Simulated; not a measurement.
# O2, PBE: a self-consistent calculation at fixed positions

Program: an electronic-structure code (development build), plane waves with its own PAW datasets. The system is an isolated atom, molecule or cluster in a periodic box.

## Input

Lengths are in Å, energies in eV and positions fractional. Keys for the starting density, mixing and convergence are left out.

```yaml
crystal:
  lattice:
    - [9.50872, 0.0, 0.0]
    - [0.0, 10.952934, 0.0]
    - [0.0, 0.0, 11.010143]
  atoms:
    - { symbol: O, position: [0.868096, 0.823597, 0.904594] }
    - { symbol: O, position: [0.924682, 0.722544, 0.981639] }
kpoints:
  mp_grid: { grid: [1, 1, 1], shift: [0.0, 0.0, 0.0] }
magnetization:
  spin_polarized: false
scf:
  occupations: { method: fermi_dirac }
  lower_state_search: "off"
hamiltonian:
  pseudopotentials: { kind: paw }
  xc: pbe
basis:
  ecutwfc: 420
```

## Result

- Free energy: -1127.5957 eV per cell, -563.7979 eV per atom (its zero depends on the PAW datasets)
- Energy extrapolated to zero smearing: -1127.4571 eV per cell
- Valence electrons: 12
- k-points at the start of the run: 1
- Spin: not polarised

Electrons near each atom are the smooth valence density's integral over a sphere (radii in Å: O 0.95). The spheres may overlap, only waves up to 11 Å⁻¹ are summed, and the values aren't ionic charges.

| Atom | Electrons |
|---|---|
| O 1 | 5.27 |
| O 2 | 5.27 |

Long-wave Fourier components of the smooth valence density, as its integral over the cell times exp(-iG·r), in electrons:

| h k l | d, Å | Re | Im |
|---|---|---|---|
| 0 0 1 | 11.010 | 10.6 | 3.96 |
| 0 1 0 | 10.953 | 1.60 | 11.0 |
| 1 0 0 | 9.509 | 9.04 | 6.88 |
| 0 1 1 | 7.765 | -2.38 | 11.0 |
| 0 1 -1 | 7.765 | 4.63 | 8.43 |
| 1 0 1 | 7.196 | 5.46 | 8.67 |
| 1 0 -1 | 7.196 | 10.7 | 3.24 |
| 1 1 0 | 7.180 | -5.38 | 9.71 |
| 1 -1 0 | 7.180 | 7.05 | -6.91 |
| 1 1 1 | 6.014 | -8.24 | 7.04 |
| 1 1 -1 | 6.014 | -1.50 | 10.0 |
| 1 -1 1 | 6.014 | 7.40 | -3.28 |
| 1 -1 -1 | 6.014 | 4.48 | -9.55 |
| 0 0 2 | 5.505 | 7.16 | 6.21 |

This state isn't known to be the ground state.
